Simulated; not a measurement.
# YRbSe2, a composed functional: a self-consistent calculation at fixed positions

Program: an electronic-structure code (development build), plane waves with its own PAW datasets. The cell is a known structure type with other elements put in, at an estimated volume, with no exact symmetry. It was generated, and needn't be a real material.

## Input

Lengths are in Å, energies in eV and positions fractional. Keys for the starting density, mixing and convergence are left out.

```yaml
crystal:
  lattice:
    - [4.14426935, 0.04987891, -0.01178624]
    - [-2.0289383, 3.68815607, -0.03771738]
    - [-2.07990978, 1.1180202, 7.93271388]
  atoms:
    - { symbol: "Y", position: [0.506118, 0.501204, 0.49662] }
    - { symbol: Rb, position: [0.984412, 0.979114, 0.987553] }
    - { symbol: Se, position: [0.2251, 0.732227, 0.692181] }
    - { symbol: Se, position: [0.77854, 0.246467, 0.306368] }
kpoints:
  mp_grid: { grid: [5, 5, 3], shift: [0.5, 0.0, 0.0] }
magnetization:
  spin_polarized: false
scf:
  occupations: { method: fermi_dirac }
  lower_state_search: "off"
hamiltonian:
  pseudopotentials: { kind: paw }
  xc: { exchange: b88, correlation: vwn5 }
basis:
  ecutwfc: 420
```

## Result

- Free energy: -18274.5302 eV per cell, -4568.6325 eV per atom (its zero depends on the PAW datasets)
- Energy extrapolated to zero smearing: -18274.5302 eV per cell
- Valence electrons: 52
- k-points at the start of the run: 38
- Spin: not polarised

Electrons near each atom are the smooth valence density's integral over a sphere (radii in Å: Y 1.40, Rb 1.40, Se 1.40). The spheres may overlap, only waves up to 11 Å⁻¹ are summed, and the values aren't ionic charges.

| Atom | Electrons |
|---|---|
| Y 1 | 8.82 |
| Rb 2 | 7.48 |
| Se 3 | 15.22 |
| Se 4 | 15.21 |

Long-wave Fourier components of the smooth valence density, as its integral over the cell times exp(-iG·r), in electrons:

| h k l | d, Å | Re | Im |
|---|---|---|---|
| 0 0 1 | 7.940 | -12.4 | 0.36 |
| 0 0 2 | 3.970 | -7.12 | 0.97 |
| 0 1 0 | 3.680 | -2.31 | 0.67 |
| 1 0 0 | 3.604 | 2.97 | 0.69 |
| 1 -1 -1 | 3.539 | 4.55 | -0.71 |
| 0 1 1 | 3.520 | -11.2 | -0.47 |
| 1 0 -1 | 3.510 | -12.6 | 0.11 |
| 1 -1 0 | 3.437 | -12.7 | 1.51 |
| 0 1 -1 | 3.184 | 31.9 | 1.45 |
| 1 0 1 | 3.093 | 29.1 | 0.53 |
| 1 -1 -2 | 3.060 | 27.9 | -2.81 |
| 1 0 -2 | 2.923 | 10.3 | -0.04 |
| 0 1 2 | 2.895 | 13.6 | 2.08 |
| 1 -1 1 | 2.873 | 8.81 | -0.52 |

This state isn't known to be the ground state.
